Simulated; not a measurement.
# YbSbAu, r2SCANh: a self-consistent calculation at fixed positions

Program: an electronic-structure code (development build), plane waves with its own PAW datasets. The cell is a known structure type with other elements put in, then strained and with its atoms displaced. It was generated, and needn't be a real material.

## Input

Lengths are in Å, energies in eV and positions fractional. Keys for the starting density, mixing and convergence are left out.

```yaml
crystal:
  lattice:
    - [0.036115, 3.284515, 3.271218]
    - [3.327925, -0.015486, 3.322819]
    - [3.320108, 3.328299, -0.007669]
  atoms:
    - { symbol: Yb, position: [0.249515, 0.255745, 0.248782] }
    - { symbol: Sb, position: [0.517619, 0.489649, 0.504188] }
    - { symbol: Au, position: [0.994513, 0.010135, 0.005138] }
kpoints:
  mp_grid: { grid: [3, 3, 3], shift: [0, 0, 0] }
magnetization:
  spin_polarized: false
scf:
  occupations: { method: fermi_dirac }
hamiltonian:
  pseudopotentials: { kind: paw }
  xc: r2scanh
basis:
  ecutwfc: 500
```

## Result

The hybrid ran on the mesh above. Its free energy and density were then corrected to a 5×5×5 mesh, by adding the change that an r2SCAN run showed between the two meshes.

- Free energy: -33465.7800 eV per cell, -11155.2600 eV per atom (its zero depends on the PAW datasets)
- Valence electrons: 58
- k-points at the start of the run: 14
- Spin: not polarised

Electrons near each atom are the smooth valence density's integral over a sphere (radii in Å: Yb 1.40, Sb 1.40, Au 1.40). The spheres may overlap, only waves up to 11 Å⁻¹ are summed, and the values aren't ionic charges.

| Atom | Electrons |
|---|---|
| Yb 1 | 22.32 |
| Sb 2 | 13.26 |
| Au 3 | 17.89 |

Long-wave Fourier components of the smooth valence density, as the integral over the cell of the density times exp(-iG·r), in electrons:

| h k l | d, Å | Re | Im |
|---|---|---|---|
| 0 1 0 | 3.847 | 2.72 | -20.2 |
| 0 0 1 | 3.835 | 3.53 | -18.8 |
| 1 1 1 | 3.823 | 3.86 | 18.5 |
| 1 0 0 | 3.768 | 3.49 | -16.8 |
| 1 0 1 | 3.314 | 4.84 | -1.48 |
| 0 1 1 | 3.306 | 4.86 | -0.35 |
| 1 1 0 | 3.300 | 4.90 | -0.24 |
| 0 1 -1 | 2.360 | 30.0 | -0.25 |
| 1 2 1 | 2.351 | 29.9 | -2.03 |
| 1 1 2 | 2.351 | 29.8 | -1.78 |
| 1 -1 0 | 2.330 | 29.5 | 0.20 |
| 1 0 -1 | 2.320 | 29.4 | -0.05 |
| 2 1 1 | 2.318 | 29.3 | -1.80 |
| 1 0 2 | 2.009 | 1.13 | 12.7 |

This state isn't known to be the ground state.
